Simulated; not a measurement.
# SmMn5, PBE: a self-consistent calculation at fixed positions

Program: an electronic-structure code (development build), plane waves with its own PAW datasets. The cell is a known structure type with other elements put in, at an estimated volume. It was generated, and needn't be a real material.

## Input

Lengths are in Å, energies in eV and positions fractional. Keys for the starting density, mixing and convergence are left out.

```yaml
crystal:
  lattice:
    - [2.537791, 4.39558, 0.0]
    - [-2.537791, 4.39558, 0.0]
    - [0.0, 0.0, 4.100278]
  atoms:
    - { symbol: Sm, position: [0.0, 0.0, 0.0] }
    - { symbol: Mn, position: [0.3333, 0.3334, 0.0] }
    - { symbol: Mn, position: [0.6666, 0.6667, 0.0] }
    - { symbol: Mn, position: [0.5, 0.5, 0.5] }
    - { symbol: Mn, position: [0.5, 0.0, 0.5] }
    - { symbol: Mn, position: [0.0, 0.5, 0.5] }
kpoints:
  mp_grid: { grid: [4, 4, 5], shift: [0.0, 0.0, 0.5] }
magnetization:
  spin_polarized: false
scf:
  occupations: { method: fermi_dirac }
  lower_state_search: "off"
hamiltonian:
  pseudopotentials: { kind: paw }
  xc: pbe
basis:
  ecutwfc: 420
```

## Result

- Free energy: -27732.8870 eV per cell, -4622.1478 eV per atom (its zero depends on the PAW datasets)
- Energy extrapolated to zero smearing: -27732.4360 eV per cell
- Valence electrons: 91
- k-points at the start of the run: 21
- Spin: not polarised

Electrons near each atom are the smooth valence density's integral over a sphere (radii in Å: Sm 1.40, Mn 1.40). The spheres may overlap, only waves up to 11 Å⁻¹ are summed, and the values aren't ionic charges.

| Atom | Electrons |
|---|---|
| Sm 1 | 13.79 |
| Mn 2 | 14.72 |
| Mn 3 | 14.72 |
| Mn 4 | 14.75 |
| Mn 5 | 14.75 |
| Mn 6 | 14.75 |

Long-wave Fourier components of the smooth valence density, as its integral over the cell times exp(-iG·r), in electrons:

| h k l | d, Å | Re | Im |
|---|---|---|---|
| 0 1 0 | 4.396 | -13.3 | 0.00 |
| 1 0 0 | 4.396 | -13.3 | 0.00 |
| 1 1 0 | 4.396 | -13.3 | 0.00 |
| 0 0 1 | 4.100 | -1.02 | 0.00 |
| 0 1 1 | 2.998 | 8.63 | 0.00 |
| 0 1 -1 | 2.998 | 8.63 | 0.00 |
| 1 0 1 | 2.998 | 8.63 | 0.00 |
| 1 0 -1 | 2.998 | 8.63 | 0.00 |
| 1 1 1 | 2.998 | 8.63 | 0.00 |
| 1 1 -1 | 2.998 | 8.63 | 0.00 |
| 1 -1 0 | 2.538 | 16.4 | 0.01 |
| 1 2 0 | 2.538 | 16.4 | -0.01 |
| 2 1 0 | 2.538 | 16.4 | 0.01 |
| 0 2 0 | 2.198 | 22.2 | 0.01 |

This state isn't known to be the ground state.
